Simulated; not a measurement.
# MgK2H4, a composed functional: a self-consistent calculation at fixed positions

Program: an electronic-structure code (development build), plane waves with its own PAW datasets. The cell matches entry 1525678 of the Crystallography Open Database, at 1.022 times its volume per atom.

## Input

Lengths are in Å, energies in eV and positions fractional. Keys for the starting density, mixing and convergence are left out.

```yaml
crystal:
  lattice:
    - [-2.03243371, 2.03243371, 6.84448906]
    - [2.03243371, -2.03243371, 6.84448906]
    - [2.03243371, 2.03243371, -6.84448906]
  atoms:
    - { symbol: Mg, position: [0.0, 0.0, 0.0] }
    - { symbol: K, position: [0.3513, 0.3513, 0.0] }
    - { symbol: K, position: [0.6487, 0.6487, 0.0] }
    - { symbol: H, position: [0.1472, 0.1472, 0.0] }
    - { symbol: H, position: [0.8528, 0.8528, 0.0] }
    - { symbol: H, position: [0.5, 0.0, 0.5] }
    - { symbol: H, position: [0.0, 0.5, 0.5] }
kpoints:
  mp_grid: { grid: [5, 5, 6], shift: [0.0, 0.0, 0.5] }
magnetization:
  spin_polarized: false
scf:
  occupations: { method: cold, width: 0.022 }
  lower_state_search: "off"
hamiltonian:
  pseudopotentials: { kind: paw }
  xc:
    exchange: { pbe: { weight: 1.0, kappa: 1.295, mu: 0.1597 } }
    correlation: pbe
basis:
  ecutwfc: 420
```

## Result

- Free energy: -5030.1244 eV per cell, -718.5892 eV per atom (its zero depends on the PAW datasets)
- Energy extrapolated to zero smearing: -5030.1244 eV per cell
- Valence electrons: 32
- k-points at the start of the run: 45
- Spin: not polarised

Electrons near each atom are the smooth valence density's integral over a sphere (radii in Å: Mg 1.40, K 1.40, H 0.66). The spheres may overlap, only waves up to 11 Å⁻¹ are summed, and the values aren't ionic charges.

| Atom | Electrons |
|---|---|
| Mg 1 | 8.97 |
| K 2 | 7.84 |
| K 3 | 7.84 |
| H 4 | 0.63 |
| H 5 | 0.63 |
| H 6 | 0.65 |
| H 7 | 0.65 |

Long-wave Fourier components of the smooth valence density, as its integral over the cell times exp(-iG·r), in electrons:

| h k l | d, Å | Re | Im |
|---|---|---|---|
| 1 1 -1 | 6.845 | 6.06 | 0.00 |
| 0 1 0 | 3.897 | 1.68 | 0.00 |
| 0 1 -1 | 3.897 | 1.68 | 0.00 |
| 1 0 0 | 3.897 | 1.68 | 0.00 |
| 1 0 -1 | 3.897 | 1.68 | 0.00 |
| 2 2 -2 | 3.422 | -1.73 | 0.00 |
| 2 1 -2 | 3.035 | 15.2 | 0.00 |
| 1 2 -2 | 3.035 | 15.2 | 0.00 |
| 1 2 -1 | 3.035 | 15.2 | 0.00 |
| 2 1 -1 | 3.035 | 15.2 | 0.00 |
| 0 0 1 | 2.874 | 16.7 | 0.00 |
| 1 -1 0 | 2.874 | 16.7 | 0.00 |
| 2 0 -1 | 2.650 | 2.18 | 0.00 |
| 0 2 -1 | 2.650 | 2.18 | 0.00 |

This state isn't known to be the ground state.
